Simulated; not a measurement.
# As3I3Sr6, PBE: a self-consistent calculation at fixed positions

Program: an electronic-structure code (development build), plane waves with its own PAW datasets. The cell is a slab in vacuum. It was generated, and needn't be a real material.

## Input

Lengths are in Å, energies in eV and positions fractional. Keys for the starting density, mixing and convergence are left out.

```yaml
crystal:
  lattice:
    - [7.869913, 0.0, 0.0]
    - [-0.007751, 4.406583, 0.0]
    - [0.0, 0.0, 26.18509755]
  atoms:
    - { symbol: As, position: [0.500064, 0.629912, 0.32191129] }
    - { symbol: As, position: [0.750446, 0.093524, 0.46569915] }
    - { symbol: As, position: [0.888298, 0.697737, 0.60087963] }
    - { symbol: I, position: [0.019418, 0.096554, 0.31948096] }
    - { symbol: I, position: [0.230368, 0.614993, 0.46757377] }
    - { symbol: I, position: [0.399671, 0.092168, 0.60079964] }
    - { symbol: Sr, position: [0.819529, 0.573735, 0.39344238] }
    - { symbol: Sr, position: [0.01012, 0.152187, 0.54060705] }
    - { symbol: Sr, position: [0.189287, 0.633339, 0.68051904] }
    - { symbol: Sr, position: [0.435067, 0.123835, 0.38546236] }
    - { symbol: Sr, position: [0.59384, 0.694796, 0.53315775] }
    - { symbol: Sr, position: [0.788251, 0.057649, 0.66125635] }
kpoints:
  mp_grid: { grid: [3, 4, 1], shift: [0.0, 0.5, 0.0] }
magnetization:
  spin_polarized: false
scf:
  occupations: { method: fermi_dirac }
hamiltonian:
  pseudopotentials: { kind: paw }
  xc: pbe
basis:
  ecutwfc: 420
efield:
  axis: 3
  dipole_correction: true
```

## Result

- Free energy: -58380.7492 eV per cell, -4865.0624 eV per atom (its zero depends on the PAW datasets)
- Energy extrapolated to zero smearing: -58380.5726 eV per cell
- Valence electrons: 156
- k-points at the start of the run: 6
- Spin: not polarised

Electrons near each atom are the smooth valence density's integral over a sphere (radii in Å: As 1.40, I 1.40, Sr 1.40). The spheres may overlap, only waves up to 11 Å⁻¹ are summed, and the values aren't ionic charges.

| Atom | Electrons |
|---|---|
| As 1 | 13.85 |
| As 2 | 14.22 |
| As 3 | 14.45 |
| I 4 | 15.08 |
| I 5 | 15.16 |
| I 6 | 15.20 |
| Sr 7 | 8.07 |
| Sr 8 | 8.17 |
| Sr 9 | 7.97 |
| Sr 10 | 8.11 |
| Sr 11 | 8.17 |
| Sr 12 | 8.27 |

Long-wave Fourier components of the smooth valence density, as its integral over the cell times exp(-iG·r), in electrons:

| h k l | d, Å | Re | Im |
|---|---|---|---|
| 0 0 1 | 26.185 | -114 | -7.39 |
| 0 0 2 | 13.092 | 28.2 | 1.51 |
| 0 0 3 | 8.728 | 26.9 | 12.6 |
| 1 0 0 | 7.870 | 4.26 | 5.93 |
| 1 0 1 | 7.537 | -1.64 | -1.24 |
| 1 0 -1 | 7.537 | -1.66 | -12.2 |
| 1 0 2 | 6.745 | -1.53 | 0.07 |
| 1 0 -2 | 6.745 | -2.70 | 13.0 |
| 0 0 4 | 6.546 | -21.9 | -16.1 |
| 1 0 3 | 5.845 | -0.01 | 0.50 |
| 1 0 -3 | 5.845 | 1.68 | -4.42 |
| 0 0 5 | 5.237 | -8.52 | -0.99 |
| 1 0 4 | 5.033 | 4.65 | -1.82 |
| 1 0 -4 | 5.033 | 4.67 | -7.47 |

This state isn't known to be the ground state.
